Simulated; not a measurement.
# N4Ba8H4, PBE: a self-consistent calculation at fixed positions

Program: an electronic-structure code (development build), plane waves with its own PAW datasets. The cell is strained, with displaced atoms. It was generated, and needn't be a real material.

## Input

Lengths are in Å, energies in eV and positions fractional. Keys for the starting density, mixing and convergence are left out.

```yaml
crystal:
  lattice:
    - [5.997966, 3.454055, -0.002467]
    - [-3.996575, 6.904526, -0.014131]
    - [4.00151, -2.312498, 6.776591]
  atoms:
    - { symbol: "N", position: [0.98787, 0.011137, 0.506354] }
    - { symbol: "N", position: [0.984928, 0.521066, 0.50294] }
    - { symbol: "N", position: [0.496792, 0.266513, 0.510781] }
    - { symbol: "N", position: [0.485826, 0.744862, 0.48396] }
    - { symbol: Ba, position: [0.264422, 0.129047, 0.73791] }
    - { symbol: Ba, position: [0.284949, 0.630147, 0.714303] }
    - { symbol: Ba, position: [0.754302, 0.38056, 0.713481] }
    - { symbol: Ba, position: [0.76664, 0.863773, 0.735748] }
    - { symbol: Ba, position: [0.226202, 0.134657, 0.296259] }
    - { symbol: Ba, position: [0.247573, 0.661193, 0.306347] }
    - { symbol: Ba, position: [0.743999, 0.361235, 0.297476] }
    - { symbol: Ba, position: [0.741004, 0.87702, 0.27111] }
    - { symbol: H, position: [0.007356, 0.987862, 0.973491] }
    - { symbol: H, position: [0.027035, 0.466936, 0.969147] }
    - { symbol: H, position: [0.500664, 0.232722, 0.991962] }
    - { symbol: H, position: [0.489423, 0.762542, 0.001647] }
kpoints:
  mp_grid: { grid: [3, 3, 3], shift: [0.5, 0.5, 0.5] }
magnetization:
  spin_polarized: false
scf:
  occupations: { method: fermi_dirac }
  lower_state_search: "off"
hamiltonian:
  pseudopotentials: { kind: paw }
  xc: pbe
basis:
  ecutwfc: 420
```

## Result

- Free energy: -49202.9423 eV per cell, -3075.1839 eV per atom (its zero depends on the PAW datasets)
- Energy extrapolated to zero smearing: -49202.9401 eV per cell
- Valence electrons: 104
- k-points at the start of the run: 14
- Spin: not polarised

Electrons near each atom are the smooth valence density's integral over a sphere (radii in Å: N 1.02, Ba 1.40, H 0.66). The spheres may overlap, only waves up to 11 Å⁻¹ are summed, and the values aren't ionic charges.

| Atom | Electrons |
|---|---|
| N 1 | 4.65 |
| N 2 | 4.69 |
| N 3 | 4.71 |
| N 4 | 4.71 |
| Ba 5 | 7.42 |
| Ba 6 | 7.46 |
| Ba 7 | 7.46 |
| Ba 8 | 7.44 |
| Ba 9 | 7.44 |
| Ba 10 | 7.52 |
| Ba 11 | 7.50 |
| Ba 12 | 7.42 |
| H 13 | 0.62 |
| H 14 | 0.61 |
| H 15 | 0.60 |
| H 16 | 0.62 |

Long-wave Fourier components of the smooth valence density, as its integral over the cell times exp(-iG·r), in electrons:

| h k l | d, Å | Re | Im |
|---|---|---|---|
| 0 1 -1 | 6.884 | 2.51 | 1.80 |
| 0 1 0 | 6.863 | 0.54 | 1.04 |
| 0 0 1 | 6.770 | -28.8 | 1.29 |
| 1 0 0 | 6.553 | -0.82 | 0.23 |
| 1 0 1 | 5.718 | 0.22 | -0.23 |
| 1 -1 1 | 5.192 | 3.38 | 3.16 |
| 1 1 0 | 5.178 | 2.92 | -1.69 |
| 1 1 -1 | 4.399 | -2.82 | 1.75 |
| 1 -1 0 | 4.396 | 0.70 | -0.14 |
| 1 0 -1 | 4.096 | -0.13 | 0.98 |
| 0 2 -1 | 3.989 | 0.68 | -0.80 |
| 0 1 -2 | 3.934 | -1.61 | -1.65 |
| 0 1 1 | 3.922 | 2.89 | -1.56 |
| 1 -1 2 | 3.890 | -2.32 | -0.85 |

This state isn't known to be the ground state.
